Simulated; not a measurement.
# Pt6B2Pr2, PBE: a self-consistent calculation at fixed positions

Program: an electronic-structure code (development build), plane waves with its own PAW datasets. The cell is disordered. It was generated, and needn't be a real material.

## Input

Lengths are in Å, energies in eV and positions fractional. Keys for the starting density, mixing and convergence are left out.

```yaml
crystal:
  lattice:
    - [5.026251, 0.090741, -0.798556]
    - [0.030457, 6.189439, 0.152086]
    - [0.146593, 0.156959, 5.267611]
  atoms:
    - { symbol: Pt, position: [0.275986, 0.583402, 0.290121] }
    - { symbol: Pt, position: [0.610494, 0.320812, 0.18657] }
    - { symbol: Pt, position: [0.747844, 0.680026, 0.329131] }
    - { symbol: Pt, position: [0.667265, 0.170001, 0.722289] }
    - { symbol: B, position: [0.925563, 0.89515, 0.064908] }
    - { symbol: B, position: [0.574385, 0.620728, 0.923592] }
    - { symbol: Pr, position: [0.172122, 0.370296, 0.791478] }
    - { symbol: Pr, position: [0.153748, 0.874761, 0.661561] }
    - { symbol: Pt, position: [0.082646, 0.221164, 0.286973] }
    - { symbol: Pt, position: [0.409863, 0.961262, 0.160074] }
kpoints:
  mp_grid: { grid: [4, 3, 4], shift: [0.0, 0.5, 0.5] }
magnetization:
  spin_polarized: false
scf:
  occupations: { method: fermi_dirac }
  lower_state_search: "off"
hamiltonian:
  pseudopotentials: { kind: paw }
  xc: pbe
basis:
  ecutwfc: 420
```

## Result

- Free energy: -89316.5730 eV per cell, -8931.6573 eV per atom (its zero depends on the PAW datasets)
- Energy extrapolated to zero smearing: -89316.2074 eV per cell
- Valence electrons: 140
- k-points at the start of the run: 24
- Spin: not polarised

Electrons near each atom are the smooth valence density's integral over a sphere (radii in Å: Pt 1.40, B 1.15, Pr 1.40). The spheres may overlap, only waves up to 11 Å⁻¹ are summed, and the values aren't ionic charges.

| Atom | Electrons |
|---|---|
| Pt 1 | 17.47 |
| Pt 2 | 17.52 |
| Pt 3 | 17.41 |
| Pt 4 | 16.93 |
| B 5 | 2.54 |
| B 6 | 2.52 |
| Pr 7 | 10.71 |
| Pr 8 | 10.68 |
| Pt 9 | 17.42 |
| Pt 10 | 17.39 |

Long-wave Fourier components of the smooth valence density, as its integral over the cell times exp(-iG·r), in electrons:

| h k l | d, Å | Re | Im |
|---|---|---|---|
| 0 1 0 | 6.180 | -1.02 | -14.7 |
| 0 0 1 | 5.220 | -1.61 | -36.7 |
| 1 0 0 | 5.046 | -11.4 | -6.66 |
| 0 1 1 | 4.105 | 12.8 | 5.37 |
| 1 1 0 | 3.960 | 3.59 | -0.12 |
| 1 0 -1 | 3.889 | -6.93 | -9.95 |
| 0 1 -1 | 3.879 | -3.45 | -20.0 |
| 1 -1 0 | 3.860 | -8.40 | -0.29 |
| 1 0 1 | 3.413 | -16.3 | 6.83 |
| 1 -1 -1 | 3.326 | -7.91 | 7.20 |
| 1 1 -1 | 3.259 | 17.4 | -8.97 |
| 0 2 0 | 3.090 | -15.0 | -6.03 |
| 1 1 1 | 3.060 | -18.2 | 7.32 |
| 1 -1 1 | 2.920 | -5.90 | -14.0 |

This state isn't known to be the ground state.
